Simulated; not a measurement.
# Zr4Ge6Lu6, r2SCAN: a self-consistent calculation at fixed positions

Program: an electronic-structure code (development build), plane waves with its own PAW datasets. The cell is disordered. It was generated, and needn't be a real material.

## Input

Lengths are in Å, energies in eV and positions fractional. Keys for the starting density, mixing and convergence are left out.

```yaml
crystal:
  lattice:
    - [7.513344, -0.0682, -0.129376]
    - [0.026808, 7.105672, -1.111611]
    - [-0.959484, 1.740072, 5.835448]
  atoms:
    - { symbol: Zr, position: [0.383705, 0.284732, 0.133469] }
    - { symbol: Zr, position: [0.319268, 0.879724, 0.447674] }
    - { symbol: Zr, position: [0.934786, 0.343896, 0.587428] }
    - { symbol: Zr, position: [0.171935, 0.538922, 0.322181] }
    - { symbol: Ge, position: [0.805802, 0.411266, 0.188405] }
    - { symbol: Ge, position: [0.37067, 0.907547, 0.962149] }
    - { symbol: Ge, position: [0.02426, 0.404132, 0.980659] }
    - { symbol: Ge, position: [0.619406, 0.016957, 0.171603] }
    - { symbol: Lu, position: [0.658679, 0.059628, 0.597277] }
    - { symbol: Lu, position: [0.559756, 0.608983, 0.324211] }
    - { symbol: Lu, position: [0.629868, 0.42754, 0.794174] }
    - { symbol: Lu, position: [0.781296, 0.765324, 0.995365] }
    - { symbol: Lu, position: [0.305375, 0.217069, 0.662746] }
    - { symbol: Lu, position: [0.042094, 0.911457, 0.716397] }
    - { symbol: Ge, position: [0.853677, 0.129307, 0.981369] }
    - { symbol: Ge, position: [0.345308, 0.609082, 0.873312] }
kpoints:
  mp_grid: { grid: [3, 3, 3], shift: [0.5, 0.5, 0.5] }
magnetization:
  spin_polarized: false
scf:
  occupations: { method: fermi_dirac }
  lower_state_search: "off"
hamiltonian:
  pseudopotentials: { kind: paw }
  xc: r2scan
basis:
  ecutwfc: 500
```

## Result

- Free energy: -131052.0883 eV per cell, -8190.7555 eV per atom (its zero depends on the PAW datasets)
- Energy extrapolated to zero smearing: -131051.8844 eV per cell
- Valence electrons: 282
- k-points at the start of the run: 14
- Spin: not polarised

Electrons near each atom are the smooth valence density's integral over a sphere (radii in Å: Zr 1.40, Ge 1.40, Lu 1.40). The spheres may overlap, only waves up to 11 Å⁻¹ are summed, and the values aren't ionic charges.

| Atom | Electrons |
|---|---|
| Zr 1 | 10.28 |
| Zr 2 | 10.26 |
| Zr 3 | 10.46 |
| Zr 4 | 10.32 |
| Ge 5 | 13.74 |
| Ge 6 | 13.49 |
| Ge 7 | 13.62 |
| Ge 8 | 13.55 |
| Lu 9 | 23.29 |
| Lu 10 | 23.18 |
| Lu 11 | 23.39 |
| Lu 12 | 23.23 |
| Lu 13 | 23.33 |
| Lu 14 | 23.12 |
| Ge 15 | 13.50 |
| Ge 16 | 13.26 |

Long-wave Fourier components of the smooth valence density, as its integral over the cell times exp(-iG·r), in electrons:

| h k l | d, Å | Re | Im |
|---|---|---|---|
| 1 0 0 | 7.398 | -29.3 | 27.4 |
| 0 1 0 | 7.128 | -0.27 | -10.4 |
| 0 0 1 | 6.016 | 24.8 | 34.0 |
| 1 1 0 | 5.188 | 4.81 | -5.91 |
| 1 0 -1 | 5.129 | -1.44 | 5.98 |
| 1 -1 0 | 5.080 | 6.07 | 1.70 |
| 0 1 1 | 4.933 | 6.89 | 42.8 |
| 1 -1 -1 | 4.374 | -24.1 | -11.6 |
| 0 1 -1 | 4.321 | -33.6 | -12.7 |
| 1 0 1 | 4.311 | 25.2 | 38.2 |
| 1 1 -1 | 3.980 | 8.74 | -27.1 |
| 1 1 1 | 3.879 | -23.5 | 18.1 |
| 2 0 0 | 3.699 | -18.5 | -3.22 |
| 0 2 0 | 3.564 | 24.0 | 15.8 |

This state isn't known to be the ground state.
